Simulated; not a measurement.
# Bi4Br4S4, PBE: a self-consistent calculation at fixed positions

Program: an electronic-structure code (development build), plane waves with its own PAW datasets. The cell is a known structure type with other elements put in, at an estimated volume. It was generated, and needn't be a real material.

## Input

Lengths are in Å, energies in eV and positions fractional. Keys for the starting density, mixing and convergence are left out.

```yaml
crystal:
  lattice:
    - [7.910145, 0.0, 0.0]
    - [0.0, 10.139368, 0.0]
    - [0.0, 0.0, 4.109166]
  atoms:
    - { symbol: Bi, position: [0.14, 0.138, 0.25] }
    - { symbol: Bi, position: [0.86, 0.862, 0.75] }
    - { symbol: Bi, position: [0.64, 0.362, 0.25] }
    - { symbol: Bi, position: [0.36, 0.638, 0.75] }
    - { symbol: Br, position: [0.5, 0.79, 0.25] }
    - { symbol: Br, position: [0.5, 0.21, 0.75] }
    - { symbol: Br, position: [0.0, 0.71, 0.25] }
    - { symbol: Br, position: [0.0, 0.29, 0.75] }
    - { symbol: S, position: [0.77, 0.04, 0.25] }
    - { symbol: S, position: [0.23, 0.96, 0.75] }
    - { symbol: S, position: [0.27, 0.46, 0.25] }
    - { symbol: S, position: [0.73, 0.54, 0.75] }
kpoints:
  mp_grid: { grid: [3, 2, 5], shift: [0.0, 0.5, 0.0] }
magnetization:
  spin_polarized: false
scf:
  occupations: { method: fermi_dirac, width: 0.1379 }
  lower_state_search: "off"
hamiltonian:
  pseudopotentials: { kind: paw }
  xc: pbe
basis:
  ecutwfc: 420
```

## Result

- Free energy: -64330.5933 eV per cell, -5360.8828 eV per atom (its zero depends on the PAW datasets)
- Energy extrapolated to zero smearing: -64330.5863 eV per cell
- Valence electrons: 112
- k-points at the start of the run: 6
- Spin: not polarised

Electrons near each atom are the smooth valence density's integral over a sphere (radii in Å: Bi 1.40, Br 1.40, S 1.32). The spheres may overlap, only waves up to 11 Å⁻¹ are summed, and the values aren't ionic charges.

| Atom | Electrons |
|---|---|
| Bi 1 | 12.58 |
| Bi 2 | 12.58 |
| Bi 3 | 12.58 |
| Bi 4 | 12.58 |
| Br 5 | 6.10 |
| Br 6 | 6.10 |
| Br 7 | 6.10 |
| Br 8 | 6.10 |
| S 9 | 5.13 |
| S 10 | 5.13 |
| S 11 | 5.13 |
| S 12 | 5.13 |

Long-wave Fourier components of the smooth valence density, as its integral over the cell times exp(-iG·r), in electrons:

| h k l | d, Å | Re | Im |
|---|---|---|---|
| 1 1 0 | 6.237 | 17.3 | 0.00 |
| 1 -1 0 | 6.237 | 17.3 | 0.00 |
| 0 2 0 | 5.070 | -9.42 | 0.00 |
| 1 2 0 | 4.268 | -23.8 | 0.00 |
| 1 -2 0 | 4.268 | 23.8 | 0.00 |
| 2 0 0 | 3.955 | -5.24 | 0.00 |
| 0 1 1 | 3.808 | -17.1 | 0.00 |
| 0 1 -1 | 3.808 | 17.1 | 0.00 |
| 2 1 0 | 3.685 | -27.3 | 0.00 |
| 2 -1 0 | 3.685 | 27.3 | 0.00 |
| 1 1 1 | 3.431 | -5.33 | 0.00 |
| 1 1 -1 | 3.431 | 5.33 | 0.00 |
| 1 -1 1 | 3.431 | -5.33 | 0.00 |
| 1 -1 -1 | 3.431 | 5.33 | 0.00 |

This state isn't known to be the ground state.
